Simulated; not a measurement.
# CsNbO3, a composed functional: a self-consistent calculation at fixed positions

Program: an electronic-structure code (development build), plane waves with its own PAW datasets. The cell is a known structure type with other elements put in, at an estimated volume. It was generated, and needn't be a real material.

## Input

Lengths are in Å, energies in eV and positions fractional. Keys for the starting density, mixing and convergence are left out.

```yaml
crystal:
  lattice:
    - [-4.028012, 0.0, 0.0]
    - [0.0, -2.935829, 2.957513]
    - [0.0, 2.935829, 2.957513]
  atoms:
    - { symbol: Cs, position: [0.0, 0.02736, 0.02736] }
    - { symbol: Nb, position: [0.5, 0.5057, 0.5057] }
    - { symbol: O, position: [0.0, 0.5487, 0.5487] }
    - { symbol: O, position: [0.5, 0.0581, 0.5403] }
    - { symbol: O, position: [0.5, 0.5403, 0.0581] }
kpoints:
  mp_grid: { grid: [3, 3, 3], shift: [0, 0, 0] }
magnetization:
  spin_polarized: false
scf:
  occupations: { method: fermi_dirac }
hamiltonian:
  pseudopotentials: { kind: paw }
  xc:
    exchange: pbe
    correlation: pbe
    exx: { coeff: 0.259, omega: 0.131 }
basis:
  ecutwfc: 420
```

## Result

The hybrid ran on the mesh above. Its free energy and density were then corrected to a 5×4×4 mesh, by adding the change that a PBE run showed between the two meshes.

- Free energy: -11935.9034 eV per cell, -2387.1807 eV per atom (its zero depends on the PAW datasets)
- Valence electrons: 40
- k-points at the start of the run: 8
- Spin: not polarised

Electrons near each atom are the smooth valence density's integral over a sphere (radii in Å: Cs 1.40, Nb 1.40, O 0.95). The spheres may overlap, only waves up to 11 Å⁻¹ are summed, and the values aren't ionic charges.

| Atom | Electrons |
|---|---|
| Cs 1 | 6.84 |
| Nb 2 | 11.82 |
| O 3 | 5.77 |
| O 4 | 5.77 |
| O 5 | 5.77 |

Long-wave Fourier components of the smooth valence density, as the integral over the cell of the density times exp(-iG·r), in electrons:

| h k l | d, Å | Re | Im |
|---|---|---|---|
| 0 1 0 | 4.167 | -8.92 | 0.42 |
| 0 0 1 | 4.167 | -8.92 | 0.42 |
| 1 0 0 | 4.028 | -8.79 | 0.00 |
| 0 1 1 | 2.958 | 5.58 | 1.28 |
| 0 1 -1 | 2.936 | 4.86 | 0.00 |
| 1 0 1 | 2.896 | 4.96 | 1.16 |
| 1 0 -1 | 2.896 | 4.96 | -1.16 |
| 1 1 0 | 2.896 | 4.96 | 1.16 |
| 1 -1 0 | 2.896 | 4.96 | -1.16 |
| 1 1 1 | 2.384 | 5.71 | -6.77 |
| 1 -1 -1 | 2.384 | 5.71 | 6.77 |
| 1 1 -1 | 2.373 | 7.80 | 0.00 |
| 1 -1 1 | 2.373 | 7.80 | 0.00 |
| 0 2 0 | 2.084 | 12.6 | -6.18 |

This state isn't known to be the ground state.
